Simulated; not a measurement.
# Ag4Si4Eu2, r2SCAN +U: a self-consistent calculation at fixed positions

Program: an electronic-structure code (development build), plane waves with its own PAW datasets. The cell is disordered. It was generated, and needn't be a real material.

## Input

Lengths are in Å, energies in eV and positions fractional. Keys for the starting density, mixing and convergence are left out.

```yaml
crystal:
  lattice:
    - [5.630824, 0.087849, 0.012991]
    - [-0.19492, 6.318715, 0.629194]
    - [0.195365, 0.102405, 5.725311]
  atoms:
    - { symbol: Ag, position: [0.113976, 0.043093, 0.085059] }
    - { symbol: Ag, position: [0.418595, 0.073961, 0.422935] }
    - { symbol: Ag, position: [0.974186, 0.43431, 0.170688] }
    - { symbol: Ag, position: [0.875517, 0.087518, 0.490248] }
    - { symbol: Si, position: [0.697477, 0.649786, 0.401358] }
    - { symbol: Si, position: [0.380766, 0.352384, 0.926505] }
    - { symbol: Si, position: [0.174465, 0.352085, 0.565644] }
    - { symbol: Si, position: [0.30043, 0.684384, 0.268194] }
    - { symbol: Eu, position: [0.621433, 0.941108, 0.958236] }
    - { symbol: Eu, position: [0.141993, 0.729573, 0.738978] }
kpoints:
  mp_grid: { grid: [3, 3, 3], shift: [0.5, 0.0, 0.5] }
magnetization:
  spin_polarized: false
scf:
  occupations: { method: fermi_dirac }
hamiltonian:
  pseudopotentials: { kind: paw }
  xc: r2scan
  hubbard:
    projectors: all-electron-ortho-atomic
    sites: [{ species: Eu, l: f, u: 3.2, j: 0.51 }]
basis:
  ecutwfc: 500
```

## Result

- Free energy: -50515.1666 eV per cell, -5051.5167 eV per atom (its zero depends on the PAW datasets)
- Energy extrapolated to zero smearing: -50515.0531 eV per cell
- Valence electrons: 126
- k-points at the start of the run: 14
- Spin: not polarised

Electrons near each atom are the smooth valence density's integral over a sphere (radii in Å: Ag 1.40, Si 1.40, Eu 1.40). The spheres may overlap, only waves up to 11 Å⁻¹ are summed, and the values aren't ionic charges.

| Atom | Electrons |
|---|---|
| Ag 1 | 18.35 |
| Ag 2 | 18.27 |
| Ag 3 | 18.29 |
| Ag 4 | 18.28 |
| Si 5 | 3.13 |
| Si 6 | 3.24 |
| Si 7 | 3.51 |
| Si 8 | 3.48 |
| Eu 9 | 14.76 |
| Eu 10 | 14.84 |

Eigenvalues of the Hubbard occupation matrices (for one spin):

- Eu 9 4f: 0.01 0.01 0.01 0.14 1.00 1.00 1.00
- Eu 10 4f: 0.01 0.02 0.03 0.08 0.99 1.00 1.00

Long-wave Fourier components of the smooth valence density, as the integral over the cell of the density times exp(-iG·r), in electrons:

| h k l | d, Å | Re | Im |
|---|---|---|---|
| 0 1 0 | 6.309 | 35.8 | -8.17 |
| 0 0 1 | 5.687 | 0.74 | -16.5 |
| 1 0 0 | 5.627 | 22.5 | -10.3 |
| 0 1 1 | 4.492 | -27.1 | 9.04 |
| 1 -1 0 | 4.240 | -18.2 | 6.40 |
| 1 1 0 | 4.160 | -8.84 | -3.88 |
| 1 0 1 | 4.079 | 9.42 | -11.1 |
| 0 1 -1 | 3.999 | 12.7 | 9.85 |
| 1 0 -1 | 3.925 | 5.37 | 3.55 |
| 1 1 1 | 3.540 | -31.7 | 4.53 |
| 1 -1 -1 | 3.482 | 4.98 | 1.95 |
| 1 -1 1 | 3.322 | 2.63 | 1.47 |
| 1 1 -1 | 3.201 | 13.3 | -25.0 |
| 0 2 0 | 3.155 | 29.7 | -14.8 |

This state isn't known to be the ground state. Spin polarisation was switched off, and a magnetic state may lie much lower.
